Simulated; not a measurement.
# Rb2Cu4Br6, r2SCAN: a self-consistent calculation at fixed positions

Program: an electronic-structure code (development build), plane waves with its own PAW datasets. The cell is a known structure type with other elements put in, at an estimated volume. It was generated, and needn't be a real material.

## Input

Lengths are in Å, energies in eV and positions fractional. Keys for the starting density, mixing and convergence are left out.

```yaml
crystal:
  lattice:
    - [4.864151, 6.0845, 0.0]
    - [4.864151, -6.0845, 0.0]
    - [0.0, 0.0, -5.729033]
  atoms:
    - { symbol: Rb, position: [0.678, 0.322, 0.75] }
    - { symbol: Rb, position: [0.322, 0.678, 0.25] }
    - { symbol: Cu, position: [0.844, 0.844, 0.0] }
    - { symbol: Cu, position: [0.156, 0.156, 0.5] }
    - { symbol: Cu, position: [0.156, 0.156, 0.0] }
    - { symbol: Cu, position: [0.844, 0.844, 0.5] }
    - { symbol: Br, position: [0.1181, 0.8819, 0.75] }
    - { symbol: Br, position: [0.8819, 0.1181, 0.25] }
    - { symbol: Br, position: [0.596, 0.8332, 0.75] }
    - { symbol: Br, position: [0.404, 0.1668, 0.25] }
    - { symbol: Br, position: [0.8332, 0.596, 0.25] }
    - { symbol: Br, position: [0.1668, 0.404, 0.75] }
kpoints:
  mp_grid: { grid: [3, 3, 3], shift: [0.0, 0.0, 0.5] }
magnetization:
  spin_polarized: false
scf:
  occupations: { method: fermi_dirac }
  lower_state_search: "off"
hamiltonian:
  pseudopotentials: { kind: paw }
  xc: r2scan
basis:
  ecutwfc: 500
```

## Result

- Free energy: -49848.8867 eV per cell, -4154.0739 eV per atom (its zero depends on the PAW datasets)
- Energy extrapolated to zero smearing: -49848.8867 eV per cell
- Valence electrons: 136
- k-points at the start of the run: 8
- Spin: not polarised

Electrons near each atom are the smooth valence density's integral over a sphere (radii in Å: Rb 1.40, Cu 1.40, Br 1.40). The spheres may overlap, only waves up to 11 Å⁻¹ are summed, and the values aren't ionic charges.

| Atom | Electrons |
|---|---|
| Rb 1 | 7.46 |
| Rb 2 | 7.46 |
| Cu 3 | 18.53 |
| Cu 4 | 18.53 |
| Cu 5 | 18.53 |
| Cu 6 | 18.53 |
| Br 7 | 6.23 |
| Br 8 | 6.23 |
| Br 9 | 6.18 |
| Br 10 | 6.18 |
| Br 11 | 6.18 |
| Br 12 | 6.18 |

Long-wave Fourier components of the smooth valence density, as its integral over the cell times exp(-iG·r), in electrons:

| h k l | d, Å | Re | Im |
|---|---|---|---|
| 0 1 0 | 7.599 | 38.6 | 0.00 |
| 1 0 0 | 7.599 | 38.6 | 0.00 |
| 1 -1 0 | 6.085 | 64.5 | 0.00 |
| 1 1 0 | 4.864 | -21.5 | 0.00 |
| 0 1 1 | 4.574 | 1.55 | 0.00 |
| 0 1 -1 | 4.574 | -1.55 | 0.00 |
| 1 0 1 | 4.574 | -1.55 | 0.00 |
| 1 0 -1 | 4.574 | 1.55 | 0.00 |
| 1 -1 1 | 4.171 | -0.06 | 0.00 |
| 1 -1 -1 | 4.171 | 0.06 | 0.00 |
| 0 2 0 | 3.799 | -31.2 | 0.00 |
| 2 0 0 | 3.799 | -31.2 | 0.00 |
| 1 -2 0 | 3.744 | 42.9 | 0.00 |
| 2 -1 0 | 3.744 | 42.9 | 0.00 |

This state isn't known to be the ground state.
